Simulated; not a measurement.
# Zn4Ge4Na4, r2SCAN: a self-consistent calculation at fixed positions

Program: an electronic-structure code (development build), plane waves with its own PAW datasets. The cell is a known structure type with other elements put in, then strained and with its atoms displaced. It was generated, and needn't be a real material.

## Input

Lengths are in Å, energies in eV and positions fractional. Keys for the starting density, mixing and convergence are left out.

```yaml
crystal:
  lattice:
    - [6.971866, 0.003876, 0.17148]
    - [0.002288, 4.150952, -0.052921]
    - [0.182074, -0.095213, 7.697439]
  atoms:
    - { symbol: Zn, position: [0.360527, 0.756761, 0.076678] }
    - { symbol: Zn, position: [0.147967, 0.244371, 0.569959] }
    - { symbol: Zn, position: [0.85092, 0.750423, 0.432198] }
    - { symbol: Zn, position: [0.646858, 0.232041, 0.929797] }
    - { symbol: Ge, position: [0.715377, 0.745749, 0.106215] }
    - { symbol: Ge, position: [0.772545, 0.244764, 0.609513] }
    - { symbol: Ge, position: [0.21107, 0.74734, 0.397775] }
    - { symbol: Ge, position: [0.278283, 0.247682, 0.890969] }
    - { symbol: Na, position: [0.478489, 0.73893, 0.670965] }
    - { symbol: Na, position: [0.013874, 0.254569, 0.166332] }
    - { symbol: Na, position: [0.983743, 0.732838, 0.824458] }
    - { symbol: Na, position: [0.516373, 0.242888, 0.31905] }
kpoints:
  mp_grid: { grid: [3, 4, 3], shift: [0.0, 0.0, 0.5] }
magnetization:
  spin_polarized: false
scf:
  occupations: { method: fermi_dirac }
  lower_state_search: "off"
hamiltonian:
  pseudopotentials: { kind: paw }
  xc: r2scan
basis:
  ecutwfc: 500
```

## Result

- Free energy: -36469.9151 eV per cell, -3039.1596 eV per atom (its zero depends on the PAW datasets)
- Energy extrapolated to zero smearing: -36469.8479 eV per cell
- Valence electrons: 140
- k-points at the start of the run: 19
- Spin: not polarised

Electrons near each atom are the smooth valence density's integral over a sphere (radii in Å: Zn 1.40, Ge 1.40, Na 1.40). The spheres may overlap, only waves up to 11 Å⁻¹ are summed, and the values aren't ionic charges.

| Atom | Electrons |
|---|---|
| Zn 1 | 11.38 |
| Zn 2 | 11.39 |
| Zn 3 | 11.37 |
| Zn 4 | 11.38 |
| Ge 5 | 13.04 |
| Ge 6 | 13.03 |
| Ge 7 | 13.05 |
| Ge 8 | 12.99 |
| Na 9 | 8.38 |
| Na 10 | 8.41 |
| Na 11 | 8.40 |
| Na 12 | 8.37 |

Long-wave Fourier components of the smooth valence density, as its integral over the cell times exp(-iG·r), in electrons:

| h k l | d, Å | Re | Im |
|---|---|---|---|
| 0 0 1 | 7.689 | 0.02 | 0.37 |
| 1 0 0 | 6.966 | -0.66 | 0.38 |
| 1 0 1 | 5.291 | -15.6 | 1.29 |
| 1 0 -1 | 5.043 | -16.1 | 0.18 |
| 0 1 0 | 4.150 | 0.73 | 0.05 |
| 0 0 2 | 3.844 | 17.1 | -1.80 |
| 0 1 -1 | 3.691 | -17.2 | -0.92 |
| 0 1 1 | 3.614 | 17.8 | -1.38 |
| 1 1 0 | 3.568 | -1.52 | 0.65 |
| 1 -1 0 | 3.562 | -1.33 | 0.18 |
| 2 0 0 | 3.483 | -20.8 | -1.98 |
| 1 0 2 | 3.437 | 16.0 | 2.02 |
| 1 0 -2 | 3.299 | -13.7 | -1.60 |
| 1 -1 1 | 3.291 | 5.82 | 1.31 |

This state isn't known to be the ground state.
